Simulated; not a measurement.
# Cl6Am2, PBE: a self-consistent calculation at fixed positions

Program: an electronic-structure code (development build), plane waves with its own PAW datasets. The cell matches entry 2106266 of the Crystallography Open Database, at 1.041 times its volume per atom.

## Input

Lengths are in Å, energies in eV and positions fractional. Keys for the starting density, mixing and convergence are left out.

```yaml
crystal:
  lattice:
    - [7.482242, 0.0, 0.0]
    - [-3.741121, 6.479812, 0.0]
    - [0.0, 0.0, 4.271223]
  atoms:
    - { symbol: Cl, position: [0.3877, 0.3019, 0.25] }
    - { symbol: Cl, position: [0.0858, 0.3877, 0.75] }
    - { symbol: Cl, position: [0.6981, 0.0858, 0.25] }
    - { symbol: Cl, position: [0.6123, 0.6981, 0.75] }
    - { symbol: Cl, position: [0.9142, 0.6123, 0.25] }
    - { symbol: Cl, position: [0.3019, 0.9142, 0.75] }
    - { symbol: Am, position: [0.3333, 0.6667, 0.25] }
    - { symbol: Am, position: [0.6666, 0.3333, 0.75] }
kpoints:
  mp_grid: { grid: [3, 3, 4], shift: [0.0, 0.0, 0.0] }
magnetization:
  spin_polarized: false
scf:
  occupations: { method: fermi_dirac }
  lower_state_search: "off"
hamiltonian:
  pseudopotentials: { kind: paw }
  xc: pbe
basis:
  ecutwfc: 420
```

## Result

- Free energy: -37714.6277 eV per cell, -4714.3285 eV per atom (its zero depends on the PAW datasets)
- Energy extrapolated to zero smearing: -37713.8469 eV per cell
- Valence electrons: 76
- k-points at the start of the run: 15
- Spin: not polarised

Electrons near each atom are the smooth valence density's integral over a sphere (radii in Å: Cl 1.28, Am 1.40). The spheres may overlap, only waves up to 11 Å⁻¹ are summed, and the values aren't ionic charges.

| Atom | Electrons |
|---|---|
| Cl 1 | 6.22 |
| Cl 2 | 6.22 |
| Cl 3 | 6.22 |
| Cl 4 | 6.22 |
| Cl 5 | 6.22 |
| Cl 6 | 6.22 |
| Am 7 | 14.15 |
| Am 8 | 14.15 |

Long-wave Fourier components of the smooth valence density, as the integral over the cell of the density times exp(-iG·r), in electrons:

| h k l | d, Å | Re | Im |
|---|---|---|---|
| 0 1 0 | 6.480 | -16.7 | 0.00 |
| 1 0 0 | 6.480 | -16.8 | 0.00 |
| 1 -1 0 | 6.480 | -16.8 | 0.00 |
| 1 1 0 | 3.741 | 10.8 | 0.01 |
| 1 -2 0 | 3.741 | 10.8 | 0.01 |
| 2 -1 0 | 3.741 | 10.8 | 0.01 |
| 0 1 1 | 3.566 | 10.4 | 0.00 |
| 0 1 -1 | 3.566 | -10.4 | 0.00 |
| 1 0 1 | 3.566 | -10.4 | -0.01 |
| 1 0 -1 | 3.566 | 10.4 | 0.01 |
| 1 -1 1 | 3.566 | 10.4 | 0.01 |
| 1 -1 -1 | 3.566 | -10.4 | -0.01 |
| 0 2 0 | 3.240 | -10.4 | 0.00 |
| 2 0 0 | 3.240 | -10.4 | -0.01 |

This state isn't known to be the ground state.
